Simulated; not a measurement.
# Sc4Au4Si4, r2SCAN: a self-consistent calculation at fixed positions

Program: an electronic-structure code (development build), plane waves with its own PAW datasets. The cell is a slab in vacuum. It was generated, and needn't be a real material.

## Input

Lengths are in Å, energies in eV and positions fractional. Keys for the starting density, mixing and convergence are left out.

```yaml
crystal:
  lattice:
    - [7.312145, 0.0, 0.0]
    - [0.18942, 6.585152, 0.0]
    - [0.0, 0.0, 12.514933]
  atoms:
    - { symbol: Sc, position: [0.162031, 0.008158, 0.263947] }
    - { symbol: Sc, position: [0.670344, 0.504834, 0.10047] }
    - { symbol: Sc, position: [0.274637, 0.511227, 0.253313] }
    - { symbol: Sc, position: [0.792097, 0.977804, 0.077667] }
    - { symbol: Au, position: [0.564121, 0.123523, 0.259236] }
    - { symbol: Au, position: [0.035111, 0.368177, 0.099138] }
    - { symbol: Au, position: [0.942491, 0.643408, 0.270515] }
    - { symbol: Au, position: [0.445708, 0.891874, 0.084909] }
    - { symbol: Si, position: [0.61558, 0.762239, 0.254597] }
    - { symbol: Si, position: [0.117132, 0.755049, 0.065171] }
    - { symbol: Si, position: [0.856531, 0.262795, 0.274571] }
    - { symbol: Si, position: [0.379644, 0.242541, 0.068657] }
kpoints:
  mp_grid: { grid: [3, 3, 1], shift: [0.0, 0.5, 0.0] }
magnetization:
  spin_polarized: false
scf:
  occupations: { method: fermi_dirac, width: 0.0262 }
  lower_state_search: "off"
hamiltonian:
  pseudopotentials: { kind: paw }
  xc: r2scan
basis:
  ecutwfc: 500
```

## Result

- Free energy: -63770.4370 eV per cell, -5314.2031 eV per atom (its zero depends on the PAW datasets)
- Energy extrapolated to zero smearing: -63770.4201 eV per cell
- Valence electrons: 136
- k-points at the start of the run: 5
- Spin: not polarised

Electrons near each atom are the smooth valence density's integral over a sphere (radii in Å: Sc 1.40, Au 1.40, Si 1.40). The spheres may overlap, only waves up to 11 Å⁻¹ are summed, and the values aren't ionic charges.

| Atom | Electrons |
|---|---|
| Sc 1 | 9.33 |
| Sc 2 | 9.47 |
| Sc 3 | 9.43 |
| Sc 4 | 9.43 |
| Au 5 | 18.04 |
| Au 6 | 17.95 |
| Au 7 | 18.01 |
| Au 8 | 18.09 |
| Si 9 | 3.44 |
| Si 10 | 3.09 |
| Si 11 | 3.33 |
| Si 12 | 3.24 |

Long-wave Fourier components of the smooth valence density, as its integral over the cell times exp(-iG·r), in electrons:

| h k l | d, Å | Re | Im |
|---|---|---|---|
| 0 0 1 | 12.515 | 50.1 | -99.4 |
| 1 0 0 | 7.309 | 1.98 | 3.69 |
| 0 1 0 | 6.585 | 3.42 | 1.47 |
| 1 0 1 | 6.311 | -1.19 | -1.32 |
| 1 0 -1 | 6.311 | -5.82 | 5.16 |
| 0 0 2 | 6.258 | -32.0 | -42.7 |
| 0 1 1 | 5.828 | 3.28 | -0.70 |
| 0 1 -1 | 5.828 | 2.45 | 0.36 |
| 1 1 0 | 4.964 | -29.9 | 2.07 |
| 1 -1 0 | 4.824 | -29.3 | -0.42 |
| 1 0 2 | 4.753 | -2.37 | 5.12 |
| 1 0 -2 | 4.753 | -7.05 | -2.13 |
| 1 1 1 | 4.614 | -3.00 | 6.59 |
| 1 1 -1 | 4.614 | -20.5 | -37.0 |

This state isn't known to be the ground state.
